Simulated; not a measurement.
# Sc2H6, r2SCAN0: a self-consistent calculation at fixed positions

Program: an electronic-structure code (development build), plane waves with its own PAW datasets. The cell is a known structure type with other elements put in, then strained and with its atoms displaced. It was generated, and needn't be a real material.

## Input

Lengths are in Å, energies in eV and positions fractional. Keys for the starting density, mixing and convergence are left out.

```yaml
crystal:
  lattice:
    - [2.431461, 4.11822, -0.002333]
    - [-2.466556, 4.138482, -0.010161]
    - [0.018614, -2.758607, 4.220694]
  atoms:
    - { symbol: Sc, position: [0.983216, 0.028481, 0.019603] }
    - { symbol: Sc, position: [0.510854, 0.49119, 0.499714] }
    - { symbol: H, position: [0.854599, 0.249098, 0.753027] }
    - { symbol: H, position: [0.630176, 0.859148, 0.737386] }
    - { symbol: H, position: [0.23856, 0.651018, 0.73631] }
    - { symbol: H, position: [0.152916, 0.756769, 0.259439] }
    - { symbol: H, position: [0.32431, 0.14865, 0.252413] }
    - { symbol: H, position: [0.753528, 0.343778, 0.228564] }
kpoints:
  mp_grid: { grid: [3, 3, 3], shift: [0, 0, 0] }
magnetization:
  spin_polarized: false
scf:
  occupations: { method: methfessel_paxton, width: 0.1194 }
hamiltonian:
  pseudopotentials: { kind: paw }
  xc: r2scan0
basis:
  ecutwfc: 500
```

## Result

The hybrid ran on the mesh above. Its free energy and density were then corrected to a 5×5×4 mesh, by adding the change that an r2SCAN run showed between the two meshes.

- Free energy: -4376.8172 eV per cell, -547.1021 eV per atom (its zero depends on the PAW datasets)
- Valence electrons: 28
- k-points at the start of the run: 14
- Spin: not polarised

Electrons near each atom are the smooth valence density's integral over a sphere (radii in Å: Sc 1.40, H 0.66). The spheres may overlap, only waves up to 11 Å⁻¹ are summed, and the values aren't ionic charges.

| Atom | Electrons |
|---|---|
| Sc 1 | 9.87 |
| Sc 2 | 9.68 |
| H 3 | 0.77 |
| H 4 | 0.76 |
| H 5 | 0.73 |
| H 6 | 0.75 |
| H 7 | 0.79 |
| H 8 | 0.82 |

Long-wave Fourier components of the smooth valence density, as its integral over the cell times exp(-iG·r), in electrons:

| h k l | d, Å | Re | Im |
|---|---|---|---|
| 0 0 1 | 4.216 | -0.14 | -0.94 |
| 0 1 0 | 4.005 | 0.03 | -1.78 |
| 1 0 0 | 3.985 | 0.12 | 1.10 |
| 1 1 -1 | 3.928 | 0.26 | 0.41 |
| 0 1 -1 | 3.522 | 15.0 | -0.29 |
| 1 0 -1 | 3.495 | 14.9 | 1.43 |
| 1 1 0 | 3.452 | 14.9 | -0.81 |
| 1 0 1 | 2.527 | 9.76 | -0.37 |
| 0 1 1 | 2.527 | 9.46 | -1.51 |
| 1 1 -2 | 2.514 | 9.74 | 1.11 |
| 1 -1 0 | 2.449 | 8.27 | 0.85 |
| 1 2 -1 | 2.408 | 8.44 | -0.54 |
| 2 1 -1 | 2.391 | 8.29 | 0.15 |
| 0 1 -2 | 2.175 | -0.07 | 0.07 |

This state isn't known to be the ground state.
